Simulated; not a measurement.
# Eu2N4P2, r2SCAN: a self-consistent calculation at fixed positions

Program: an electronic-structure code (development build), plane waves with its own PAW datasets. The cell is a known structure type with other elements put in, then strained and with its atoms displaced. It was generated, and needn't be a real material.

## Input

Lengths are in Å, energies in eV and positions fractional. Keys for the starting density, mixing and convergence are left out.

```yaml
crystal:
  lattice:
    - [-2.706875, 2.667311, 3.755461]
    - [2.657414, -2.675707, 3.726193]
    - [2.68246, 2.651292, -3.761445]
  atoms:
    - { symbol: Eu, position: [0.510353, 0.511461, 0.015257] }
    - { symbol: Eu, position: [0.267205, 0.745563, 0.495525] }
    - { symbol: "N", position: [0.353212, 0.245613, 0.365886] }
    - { symbol: "N", position: [0.748975, 0.102937, 0.122416] }
    - { symbol: "N", position: [0.895948, 0.000511, 0.625896] }
    - { symbol: "N", position: [0.002079, 0.644905, 0.889958] }
    - { symbol: P, position: [0.983668, 0.025214, 0.018187] }
    - { symbol: P, position: [0.75011, 0.25739, 0.503364] }
kpoints:
  mp_grid: { grid: [4, 4, 5], shift: [0.5, 0.0, 0.5] }
magnetization:
  spin_polarized: false
scf:
  occupations: { method: gaussian, width: 0.072 }
  lower_state_search: standard
hamiltonian:
  pseudopotentials: { kind: paw }
  xc: r2scan
basis:
  ecutwfc: 500
```

## Result

- Free energy: -20605.6259 eV per cell, -2575.7032 eV per atom (its zero depends on the PAW datasets)
- Energy extrapolated to zero smearing: -20605.6023 eV per cell
- Valence electrons: 64
- k-points at the start of the run: 40
- Spin: not polarised

Electrons near each atom are the smooth valence density's integral over a sphere (radii in Å: Eu 1.40, N 1.02, P 1.39). The spheres may overlap, only waves up to 11 Å⁻¹ are summed, and the values aren't ionic charges.

| Atom | Electrons |
|---|---|
| Eu 1 | 14.95 |
| Eu 2 | 14.99 |
| N 3 | 5.12 |
| N 4 | 5.28 |
| N 5 | 5.01 |
| N 6 | 5.04 |
| P 7 | 6.90 |
| P 8 | 6.00 |

Long-wave Fourier components of the smooth valence density, as its integral over the cell times exp(-iG·r), in electrons:

| h k l | d, Å | Re | Im |
|---|---|---|---|
| 1 0 -1 | 4.373 | -4.01 | 6.27 |
| 0 1 -1 | 4.340 | -5.22 | -5.53 |
| 1 0 0 | 4.330 | -6.04 | -5.17 |
| 0 1 0 | 4.319 | -5.09 | 6.71 |
| 1 -1 0 | 3.785 | 1.38 | 2.18 |
| 0 0 1 | 3.751 | 0.43 | -2.05 |
| 1 1 -1 | 3.741 | -0.39 | 0.97 |
| 2 0 -1 | 2.671 | 19.5 | -11.6 |
| 1 -1 -1 | 2.670 | 12.6 | -0.08 |
| 1 1 -2 | 2.663 | 19.5 | 8.57 |
| 1 -1 1 | 2.659 | 13.7 | -1.53 |
| 0 2 -1 | 2.651 | 19.7 | -8.32 |
| 1 1 0 | 2.634 | 19.2 | 6.65 |
| 2 -1 -1 | 2.288 | -8.18 | -12.9 |

This state isn't known to be the ground state.
